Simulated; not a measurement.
# CsTa3O10Ca2, PBEsol: a self-consistent calculation at fixed positions

Program: an electronic-structure code (development build), plane waves with its own PAW datasets. The cell is strained, with displaced atoms. It was generated, and needn't be a real material.

## Input

Lengths are in Å, energies in eV and positions fractional. Keys for the starting density, mixing and convergence are left out.

```yaml
crystal:
  lattice:
    - [4.12622242, 0.080881, 0.04383606]
    - [0.080881, 3.81292864, -0.02819349]
    - [0.17296529, -0.11124393, 15.69878189]
  atoms:
    - { symbol: Cs, position: [0.51126838, 0.50748622, 0.50305823] }
    - { symbol: Ta, position: [0.97302888, 0.01219882, 0.99365135] }
    - { symbol: Ta, position: [0.99826522, 0.01069073, 0.28008267] }
    - { symbol: Ta, position: [0.0075721, 0.01125037, 0.71336383] }
    - { symbol: O, position: [0.97553717, 0.50924793, 0.25964912] }
    - { symbol: O, position: [0.49467683, 0.00950906, 0.25594888] }
    - { symbol: O, position: [0.01309607, 0.48186014, 0.74291095] }
    - { symbol: O, position: [0.50737345, 0.02273589, 0.74069899] }
    - { symbol: O, position: [0.01317623, 0.00383811, 0.12398494] }
    - { symbol: O, position: [0.97795087, 0.01031412, 0.88022713] }
    - { symbol: O, position: [0.993849, 0.003769, 0.39134124] }
    - { symbol: O, position: [0.0003058, 0.04040939, 0.60720541] }
    - { symbol: Ca, position: [0.51136153, 0.51680716, 0.14474657] }
    - { symbol: Ca, position: [0.47636464, 0.47832962, 0.85299757] }
    - { symbol: O, position: [0.01554896, 0.5004876, 0.99362937] }
    - { symbol: O, position: [0.49912891, 0.98042692, 0.99210793] }
kpoints:
  mp_grid: { grid: [5, 5, 2], shift: [0.0, 0.5, 0.5] }
magnetization:
  spin_polarized: false
scf:
  occupations: { method: gaussian, width: 0.1188 }
  lower_state_search: "off"
hamiltonian:
  pseudopotentials: { kind: paw }
  xc: pbesol
basis:
  ecutwfc: 420
```

## Result

- Free energy: -44220.4778 eV per cell, -2763.7799 eV per atom (its zero depends on the PAW datasets)
- Energy extrapolated to zero smearing: -44220.4778 eV per cell
- Valence electrons: 128
- k-points at the start of the run: 25
- Spin: not polarised

Electrons near each atom are the smooth valence density's integral over a sphere (radii in Å: Cs 1.40, Ta 1.40, O 0.95, Ca 1.40). The spheres may overlap, only waves up to 11 Å⁻¹ are summed, and the values aren't ionic charges.

| Atom | Electrons |
|---|---|
| Cs 1 | 6.68 |
| Ta 2 | 12.40 |
| Ta 3 | 12.14 |
| Ta 4 | 12.40 |
| O 5 | 5.82 |
| O 6 | 5.68 |
| O 7 | 5.81 |
| O 8 | 5.68 |
| O 9 | 5.63 |
| O 10 | 5.80 |
| O 11 | 5.75 |
| O 12 | 5.85 |
| Ca 13 | 8.30 |
| Ca 14 | 8.31 |
| O 15 | 5.85 |
| O 16 | 5.71 |

Long-wave Fourier components of the smooth valence density, as its integral over the cell times exp(-iG·r), in electrons:

| h k l | d, Å | Re | Im |
|---|---|---|---|
| 0 0 1 | 15.695 | 20.6 | 0.95 |
| 0 0 2 | 7.847 | -15.2 | 0.72 |
| 0 0 3 | 5.232 | 12.9 | 3.74 |
| 1 0 0 | 4.123 | 27.8 | 1.33 |
| 1 0 1 | 4.009 | 2.26 | 0.30 |
| 1 0 -1 | 3.966 | -1.30 | 0.38 |
| 0 0 4 | 3.924 | 22.6 | 3.89 |
| 0 1 0 | 3.810 | 26.9 | -4.30 |
| 0 1 -1 | 3.716 | -2.90 | 0.87 |
| 0 1 1 | 3.690 | 3.96 | 0.67 |
| 1 0 2 | 3.683 | -5.01 | 1.72 |
| 1 0 -2 | 3.617 | -4.30 | 0.60 |
| 0 1 -2 | 3.448 | -4.64 | 2.06 |
| 0 1 2 | 3.407 | -3.85 | 2.31 |

This state isn't known to be the ground state.
